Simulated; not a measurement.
# S8Mg2Ir4, PBE: a self-consistent calculation at fixed positions

Program: an electronic-structure code (development build), plane waves with its own PAW datasets. The cell is disordered. It was generated, and needn't be a real material.

## Input

Lengths are in Å, energies in eV and positions fractional. Keys for the starting density, mixing and convergence are left out.

```yaml
crystal:
  lattice:
    - [7.320214, -0.967463, 0.384162]
    - [-0.957272, 5.40828, -0.280487]
    - [0.172101, -0.246843, 7.71273]
  atoms:
    - { symbol: S, position: [0.372783, 0.252598, 0.368183] }
    - { symbol: S, position: [0.72334, 0.511956, 0.515885] }
    - { symbol: S, position: [0.542776, 0.436478, 0.082557] }
    - { symbol: S, position: [0.323733, 0.639653, 0.943102] }
    - { symbol: S, position: [0.468599, 0.279854, 0.760954] }
    - { symbol: S, position: [0.151277, 0.076579, 0.008274] }
    - { symbol: S, position: [0.08116, 0.417344, 0.372359] }
    - { symbol: S, position: [0.363237, 0.78997, 0.266952] }
    - { symbol: Mg, position: [0.645988, 0.980136, 0.511523] }
    - { symbol: Mg, position: [0.799323, 0.163446, 0.133085] }
    - { symbol: Ir, position: [0.845149, 0.692637, 0.854087] }
    - { symbol: Ir, position: [0.031512, 0.226657, 0.706746] }
    - { symbol: Ir, position: [0.224771, 0.801896, 0.636993] }
    - { symbol: Ir, position: [0.00758, 0.882573, 0.334625] }
kpoints:
  mp_grid: { grid: [3, 4, 3], shift: [0.0, 0.5, 0.5] }
magnetization:
  spin_polarized: false
scf:
  occupations: { method: gaussian, width: 0.0108 }
  lower_state_search: "off"
hamiltonian:
  pseudopotentials: { kind: paw }
  xc: pbe
basis:
  ecutwfc: 420
```

## Result

- Free energy: -58792.2956 eV per cell, -4199.4497 eV per atom (its zero depends on the PAW datasets)
- Energy extrapolated to zero smearing: -58792.2955 eV per cell
- Valence electrons: 136
- k-points at the start of the run: 18
- Spin: not polarised

Electrons near each atom are the smooth valence density's integral over a sphere (radii in Å: S 1.32, Mg 1.40, Ir 1.40). The spheres may overlap, only waves up to 11 Å⁻¹ are summed, and the values aren't ionic charges.

| Atom | Electrons |
|---|---|
| S 1 | 5.00 |
| S 2 | 5.05 |
| S 3 | 5.05 |
| S 4 | 4.95 |
| S 5 | 4.98 |
| S 6 | 4.98 |
| S 7 | 5.06 |
| S 8 | 5.07 |
| Mg 9 | 8.71 |
| Mg 10 | 8.62 |
| Ir 11 | 15.39 |
| Ir 12 | 15.38 |
| Ir 13 | 15.44 |
| Ir 14 | 15.50 |

Long-wave Fourier components of the smooth valence density, as its integral over the cell times exp(-iG·r), in electrons:

| h k l | d, Å | Re | Im |
|---|---|---|---|
| 0 0 1 | 7.678 | -13.6 | 11.5 |
| 1 0 0 | 7.034 | 25.9 | -3.70 |
| 1 0 1 | 5.334 | 0.32 | 15.1 |
| 0 1 0 | 5.228 | 13.6 | 9.03 |
| 1 0 -1 | 5.051 | -7.16 | 2.91 |
| 1 -1 0 | 4.967 | 5.75 | -7.17 |
| 0 1 -1 | 4.460 | -9.16 | 3.90 |
| 1 -1 1 | 4.377 | 11.4 | -2.44 |
| 0 1 1 | 4.195 | -14.5 | -12.6 |
| 1 -1 -1 | 3.990 | 8.86 | -0.97 |
| 0 0 2 | 3.839 | -10.1 | 1.67 |
| 1 1 0 | 3.700 | 14.3 | 1.18 |
| 2 0 0 | 3.517 | -0.24 | 0.52 |
| 1 0 2 | 3.450 | -23.0 | 16.5 |

This state isn't known to be the ground state.
